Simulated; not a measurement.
# Ag5Gd, PBE: a self-consistent calculation at fixed positions

Program: an electronic-structure code (development build), plane waves with its own PAW datasets. The cell is a known structure type with other elements put in, then strained and with its atoms displaced. It was generated, and needn't be a real material.

## Input

Lengths are in Å, energies in eV and positions fractional. Keys for the starting density, mixing and convergence are left out.

```yaml
crystal:
  lattice:
    - [5.805886, -0.091313, 0.082523]
    - [-2.982022, 5.057214, -0.072856]
    - [0.067863, -0.030002, 4.6157]
  atoms:
    - { symbol: Ag, position: [0.495977, 0.996512, 0.502024] }
    - { symbol: Ag, position: [0.50563, 0.490908, 0.48719] }
    - { symbol: Ag, position: [0.010326, 0.485235, 0.506326] }
    - { symbol: Ag, position: [0.318505, 0.663236, 0.016848] }
    - { symbol: Ag, position: [0.681339, 0.317119, 5.0e-05] }
    - { symbol: Gd, position: [0.008267, 0.969384, 0.005177] }
kpoints:
  mp_grid: { grid: [4, 4, 4], shift: [0.5, 0.5, 0.0] }
magnetization:
  spin_polarized: false
scf:
  occupations: { method: fermi_dirac, width: 0.0201 }
  lower_state_search: "off"
hamiltonian:
  pseudopotentials: { kind: paw }
  xc: pbe
basis:
  ecutwfc: 420
```

## Result

- Free energy: -47278.4581 eV per cell, -7879.7430 eV per atom (its zero depends on the PAW datasets)
- Energy extrapolated to zero smearing: -47278.4534 eV per cell
- Valence electrons: 113
- k-points at the start of the run: 32
- Spin: not polarised

Electrons near each atom are the smooth valence density's integral over a sphere (radii in Å: Ag 1.40, Gd 1.40). The spheres may overlap, only waves up to 11 Å⁻¹ are summed, and the values aren't ionic charges.

| Atom | Electrons |
|---|---|
| Ag 1 | 18.07 |
| Ag 2 | 18.03 |
| Ag 3 | 18.10 |
| Ag 4 | 18.09 |
| Ag 5 | 18.08 |
| Gd 6 | 15.71 |

Long-wave Fourier components of the smooth valence density, as its integral over the cell times exp(-iG·r), in electrons:

| h k l | d, Å | Re | Im |
|---|---|---|---|
| 1 -1 0 | 5.090 | -22.1 | -1.27 |
| 0 1 0 | 5.009 | -17.3 | -0.27 |
| 1 0 0 | 4.954 | -15.6 | -1.64 |
| 0 0 1 | 4.614 | -2.02 | -2.57 |
| 1 -1 1 | 3.473 | 9.27 | -4.12 |
| 0 1 -1 | 3.414 | 11.0 | 2.01 |
| 1 0 1 | 3.408 | 12.6 | 1.92 |
| 0 1 1 | 3.373 | 13.5 | 4.22 |
| 1 -1 -1 | 3.367 | 7.25 | -1.32 |
| 1 0 -1 | 3.346 | 15.0 | -1.47 |
| 1 -2 0 | 2.934 | 20.9 | -8.35 |
| 2 -1 0 | 2.901 | 21.8 | 0.20 |
| 1 1 0 | 2.856 | 22.1 | 2.27 |
| 2 -2 0 | 2.545 | 34.7 | -8.93 |

This state isn't known to be the ground state.
